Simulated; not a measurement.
# Pd3Tl3Dy3, PBE: a self-consistent calculation at fixed positions

Program: an electronic-structure code (development build), plane waves with its own PAW datasets. The cell is strained, with displaced atoms. It was generated, and needn't be a real material.

## Input

Lengths are in Å, energies in eV and positions fractional. Keys for the starting density, mixing and convergence are left out.

```yaml
crystal:
  lattice:
    - [7.800563, 0.064792, -0.072226]
    - [-3.84417, 6.373851, 0.041982]
    - [-0.034897, 0.003274, 3.692446]
  atoms:
    - { symbol: Pd, position: [0.965523, 0.016053, 0.510818] }
    - { symbol: Pd, position: [0.333932, 0.663586, 0.980917] }
    - { symbol: Pd, position: [0.663073, 0.370396, 0.925431] }
    - { symbol: Tl, position: [0.211565, 0.980316, 0.981331] }
    - { symbol: Tl, position: [0.752602, 0.758751, 0.978701] }
    - { symbol: Tl, position: [0.998644, 0.227366, 0.995035] }
    - { symbol: Dy, position: [0.624488, 0.033026, 0.510829] }
    - { symbol: Dy, position: [0.374196, 0.402921, 0.502949] }
    - { symbol: Dy, position: [0.996609, 0.554424, 0.525142] }
kpoints:
  mp_grid: { grid: [3, 3, 5], shift: [0.5, 0.0, 0.0] }
magnetization:
  spin_polarized: false
scf:
  occupations: { method: fermi_dirac }
  lower_state_search: "off"
hamiltonian:
  pseudopotentials: { kind: paw }
  xc: pbe
basis:
  ecutwfc: 420
```

## Result

- Free energy: -87057.9700 eV per cell, -9673.1078 eV per atom (its zero depends on the PAW datasets)
- Energy extrapolated to zero smearing: -87056.8075 eV per cell
- Valence electrons: 153
- k-points at the start of the run: 23
- Spin: not polarised

Electrons near each atom are the smooth valence density's integral over a sphere (radii in Å: Pd 1.40, Tl 1.40, Dy 1.40). The spheres may overlap, only waves up to 11 Å⁻¹ are summed, and the values aren't ionic charges.

| Atom | Electrons |
|---|---|
| Pd 1 | 18.05 |
| Pd 2 | 17.38 |
| Pd 3 | 17.42 |
| Tl 4 | 11.46 |
| Tl 5 | 11.63 |
| Tl 6 | 11.93 |
| Dy 7 | 18.00 |
| Dy 8 | 18.03 |
| Dy 9 | 18.01 |

Long-wave Fourier components of the smooth valence density, as its integral over the cell times exp(-iG·r), in electrons:

| h k l | d, Å | Re | Im |
|---|---|---|---|
| 1 0 0 | 6.713 | 5.99 | 4.06 |
| 1 -1 0 | 6.612 | 3.27 | 10.7 |
| 0 1 0 | 6.406 | -4.09 | -5.93 |
| 2 -1 0 | 3.899 | 12.6 | -7.51 |
| 1 1 0 | 3.773 | 16.8 | 14.3 |
| 1 -2 0 | 3.719 | 14.6 | 17.3 |
| 0 0 1 | 3.692 | -6.10 | 14.5 |
| 2 0 0 | 3.356 | 6.03 | 2.48 |
| 2 -2 0 | 3.306 | 13.6 | 5.56 |
| 1 0 -1 | 3.256 | -4.63 | -2.71 |
| 1 -1 -1 | 3.247 | -5.60 | -5.66 |
| 1 0 1 | 3.215 | -13.3 | -4.85 |
| 0 2 0 | 3.203 | 25.3 | -1.79 |
| 0 1 1 | 3.201 | -5.44 | 6.47 |

This state isn't known to be the ground state.
